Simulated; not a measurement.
# Si2O10Li2Ta2, PBE: a self-consistent calculation at fixed positions

Program: an electronic-structure code (development build), plane waves with its own PAW datasets. The cell is a known structure type with other elements put in, at an estimated volume. It was generated, and needn't be a real material.

## Input

Lengths are in Å, energies in eV and positions fractional. Keys for the starting density, mixing and convergence are left out.

```yaml
crystal:
  lattice:
    - [3.764121, 4.032455, 0.0]
    - [3.764121, -4.032455, 0.0]
    - [3.673661, 0.0, -6.479972]
  atoms:
    - { symbol: Si, position: [0.3603, 0.6397, 0.75] }
    - { symbol: Si, position: [0.6397, 0.3603, 0.25] }
    - { symbol: O, position: [0.7018, 0.6972, 0.6474] }
    - { symbol: O, position: [0.3028, 0.2982, 0.8526] }
    - { symbol: O, position: [0.2982, 0.3028, 0.3526] }
    - { symbol: O, position: [0.6972, 0.7018, 0.1474] }
    - { symbol: O, position: [0.2398, 0.7666, 0.9359] }
    - { symbol: O, position: [0.2334, 0.7602, 0.5641] }
    - { symbol: O, position: [0.7602, 0.2334, 0.0641] }
    - { symbol: O, position: [0.7666, 0.2398, 0.4359] }
    - { symbol: O, position: [0.0688, 0.9312, 0.25] }
    - { symbol: O, position: [0.9312, 0.0688, 0.75] }
    - { symbol: Li, position: [0.292, 0.708, 0.25] }
    - { symbol: Li, position: [0.708, 0.292, 0.75] }
    - { symbol: Ta, position: [0.0, 0.0, 0.0] }
    - { symbol: Ta, position: [0.0, 0.0, 0.5] }
kpoints:
  mp_grid: { grid: [4, 4, 3], shift: [0.5, 0.5, 0.5] }
magnetization:
  spin_polarized: false
scf:
  occupations: { method: fermi_dirac }
  lower_state_search: "off"
hamiltonian:
  pseudopotentials: { kind: paw }
  xc: pbe
basis:
  ecutwfc: 420
```

## Result

- Free energy: -27237.9941 eV per cell, -1702.3746 eV per atom (its zero depends on the PAW datasets)
- Energy extrapolated to zero smearing: -27237.9941 eV per cell
- Valence electrons: 100
- k-points at the start of the run: 16
- Spin: not polarised

Electrons near each atom are the smooth valence density's integral over a sphere (radii in Å: Si 1.40, O 0.95, Li 1.40, Ta 1.40). The spheres may overlap, only waves up to 11 Å⁻¹ are summed, and the values aren't ionic charges.

| Atom | Electrons |
|---|---|
| Si 1 | 5.62 |
| Si 2 | 5.62 |
| O 3 | 5.82 |
| O 4 | 5.82 |
| O 5 | 5.82 |
| O 6 | 5.82 |
| O 7 | 5.82 |
| O 8 | 5.82 |
| O 9 | 5.82 |
| O 10 | 5.82 |
| O 11 | 5.87 |
| O 12 | 5.87 |
| Li 13 | 3.37 |
| Li 14 | 3.37 |
| Ta 15 | 12.04 |
| Ta 16 | 12.04 |

Long-wave Fourier components of the smooth valence density, as its integral over the cell times exp(-iG·r), in electrons:

| h k l | d, Å | Re | Im |
|---|---|---|---|
| 0 1 0 | 5.084 | 20.1 | 0.00 |
| 1 0 0 | 5.084 | 20.1 | 0.00 |
| 0 1 1 | 5.047 | -2.24 | 0.00 |
| 1 0 1 | 5.047 | 2.24 | 0.00 |
| 1 -1 0 | 4.032 | 19.6 | 0.00 |
| 1 -1 1 | 3.424 | -6.09 | 0.00 |
| 1 -1 -1 | 3.424 | 6.09 | 0.00 |
| 0 1 -1 | 3.415 | 1.98 | 0.00 |
| 1 0 -1 | 3.415 | -1.98 | 0.00 |
| 0 1 2 | 3.381 | 28.5 | 0.00 |
| 1 0 2 | 3.381 | 28.5 | 0.00 |
| 1 1 0 | 3.275 | 33.2 | 0.00 |
| 0 0 2 | 3.240 | 6.14 | 0.00 |
| 1 1 2 | 3.235 | 5.38 | 0.00 |

This state isn't known to be the ground state.
